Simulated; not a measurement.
# InKRb2F6, a composed functional: a self-consistent calculation at fixed positions

Program: an electronic-structure code (development build), plane waves with its own PAW datasets. The cell is strained, with displaced atoms. It was generated, and needn't be a real material.

## Input

Lengths are in Å, energies in eV and positions fractional. Keys for the starting density, mixing and convergence are left out.

```yaml
crystal:
  lattice:
    - [-0.021576, 6.158741, 0.073837]
    - [6.40253, -0.021576, -0.013707]
    - [3.20019, 3.016256, -4.284259]
  atoms:
    - { symbol: In, position: [0.999348, 0.998253, 0.995939] }
    - { symbol: K, position: [0.495836, 0.502183, 0.999066] }
    - { symbol: Rb, position: [0.74596, 0.240817, 0.506931] }
    - { symbol: Rb, position: [0.242669, 0.743433, 0.489414] }
    - { symbol: F, position: [0.254159, 0.809733, 0.001174] }
    - { symbol: F, position: [0.807667, 0.746961, 0.99044] }
    - { symbol: F, position: [0.741529, 0.195498, 0.995409] }
    - { symbol: F, position: [0.190887, 0.257795, 0.007925] }
    - { symbol: F, position: [0.201871, 0.209635, 0.576871] }
    - { symbol: F, position: [0.781891, 0.788232, 0.430121] }
kpoints:
  mp_grid: { grid: [2, 2, 3], shift: [0, 0, 0] }
magnetization:
  spin_polarized: false
scf:
  occupations: { method: gaussian, width: 0.0411 }
hamiltonian:
  pseudopotentials: { kind: paw }
  xc: { preset: r2scan0, exx: 0.38 }
basis:
  ecutwfc: 500
```

## Result

The hybrid ran on the mesh above. Its free energy and density were then corrected to a 4×4×4 mesh, by adding the change that an r2SCAN run showed between the two meshes.

- Free energy: -18575.1635 eV per cell, -1857.5164 eV per atom (its zero depends on the PAW datasets)
- Valence electrons: 82
- k-points at the start of the run: 8
- Spin: not polarised

Electrons near each atom are the smooth valence density's integral over a sphere (radii in Å: In 1.40, K 1.40, Rb 1.40, F 0.96). The spheres may overlap, only waves up to 11 Å⁻¹ are summed, and the values aren't ionic charges.

| Atom | Electrons |
|---|---|
| In 1 | 12.55 |
| K 2 | 7.96 |
| Rb 3 | 7.45 |
| Rb 4 | 7.45 |
| F 5 | 6.82 |
| F 6 | 6.81 |
| F 7 | 6.80 |
| F 8 | 6.80 |
| F 9 | 6.89 |
| F 10 | 6.85 |

Long-wave Fourier components of the smooth valence density, as its integral over the cell times exp(-iG·r), in electrons:

| h k l | d, Å | Re | Im |
|---|---|---|---|
| 0 1 1 | 5.152 | 10.2 | 0.37 |
| 0 1 0 | 5.131 | 10.7 | 0.15 |
| 1 0 0 | 5.070 | 10.7 | 0.06 |
| 1 0 1 | 4.955 | 8.23 | 0.13 |
| 1 -1 0 | 4.453 | 16.7 | 0.81 |
| 1 1 1 | 4.423 | 16.4 | -0.04 |
| 0 0 1 | 4.313 | 18.4 | 0.59 |
| 0 2 1 | 3.201 | 13.7 | 1.63 |
| 1 -1 -1 | 3.130 | 11.1 | -1.03 |
| 1 1 0 | 3.110 | 11.4 | 0.43 |
| 2 0 1 | 3.079 | 12.6 | 1.63 |
| 1 -1 1 | 3.067 | 11.1 | -0.05 |
| 1 1 2 | 3.066 | 10.2 | 1.60 |
| 1 -2 -1 | 2.717 | -7.36 | -0.77 |

This state isn't known to be the ground state.
